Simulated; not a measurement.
# B2Ca4I8, r2SCAN: a self-consistent calculation at fixed positions

Program: an electronic-structure code (development build), plane waves with its own PAW datasets. The cell is a known structure type with other elements put in, then strained and with its atoms displaced. It was generated, and needn't be a real material.

## Input

Lengths are in Å, energies in eV and positions fractional. Keys for the starting density, mixing and convergence are left out.

```yaml
crystal:
  lattice:
    - [7.579228, -0.040579, 0.087464]
    - [-0.067952, 12.32081, 0.015254]
    - [0.050616, 0.005272, 4.454787]
  atoms:
    - { symbol: B, position: [0.996137, 0.00011, 0.999488] }
    - { symbol: B, position: [0.499962, 0.49812, 0.998987] }
    - { symbol: Ca, position: [0.055618, 0.313239, 0.501413] }
    - { symbol: Ca, position: [0.93479, 0.681161, 0.507694] }
    - { symbol: Ca, position: [0.574064, 0.174037, 0.486506] }
    - { symbol: Ca, position: [0.420449, 0.816752, 0.509325] }
    - { symbol: I, position: [0.229643, 0.049385, 0.52019] }
    - { symbol: I, position: [0.768098, 0.954339, 0.498055] }
    - { symbol: I, position: [0.738348, 0.453128, 0.505822] }
    - { symbol: I, position: [0.263281, 0.545181, 0.496736] }
    - { symbol: I, position: [0.370997, 0.298612, 0.990785] }
    - { symbol: I, position: [0.640489, 0.703205, 0.988649] }
    - { symbol: I, position: [0.855737, 0.202939, 0.999481] }
    - { symbol: I, position: [0.144456, 0.801636, 0.001711] }
kpoints:
  mp_grid: { grid: [3, 2, 4], shift: [0.0, 0.5, 0.5] }
magnetization:
  spin_polarized: false
scf:
  occupations: { method: fermi_dirac }
  lower_state_search: "off"
hamiltonian:
  pseudopotentials: { kind: paw }
  xc: r2scan
basis:
  ecutwfc: 500
```

## Result

- Free energy: -67831.1896 eV per cell, -4845.0850 eV per atom (its zero depends on the PAW datasets)
- Energy extrapolated to zero smearing: -67831.0594 eV per cell
- Valence electrons: 182
- k-points at the start of the run: 12
- Spin: not polarised

Electrons near each atom are the smooth valence density's integral over a sphere (radii in Å: B 1.15, Ca 1.40, I 1.40). The spheres may overlap, only waves up to 11 Å⁻¹ are summed, and the values aren't ionic charges.

| Atom | Electrons |
|---|---|
| B 1 | 2.11 |
| B 2 | 2.11 |
| Ca 3 | 8.44 |
| Ca 4 | 8.42 |
| Ca 5 | 8.44 |
| Ca 6 | 8.43 |
| I 7 | 15.14 |
| I 8 | 15.14 |
| I 9 | 15.14 |
| I 10 | 15.13 |
| I 11 | 15.19 |
| I 12 | 15.20 |
| I 13 | 15.22 |
| I 14 | 15.21 |

Long-wave Fourier components of the smooth valence density, as its integral over the cell times exp(-iG·r), in electrons:

| h k l | d, Å | Re | Im |
|---|---|---|---|
| 0 1 0 | 12.320 | 0.80 | -0.56 |
| 1 0 0 | 7.577 | 0.63 | 1.06 |
| 1 -1 0 | 6.486 | 7.20 | -0.58 |
| 1 1 0 | 6.423 | 11.5 | -0.22 |
| 0 2 0 | 6.160 | -15.6 | -0.30 |
| 1 -2 0 | 4.806 | -2.20 | -0.43 |
| 1 2 0 | 4.755 | 4.24 | -0.41 |
| 0 0 1 | 4.454 | -24.7 | 3.56 |
| 0 1 1 | 4.192 | -0.40 | 0.60 |
| 0 1 -1 | 4.185 | 0.45 | -0.17 |
| 0 3 0 | 4.107 | -1.37 | -0.83 |
| 1 0 1 | 3.879 | -1.70 | -0.11 |
| 1 0 -1 | 3.802 | -3.70 | 0.74 |
| 2 0 0 | 3.789 | -35.6 | 1.05 |

This state isn't known to be the ground state.
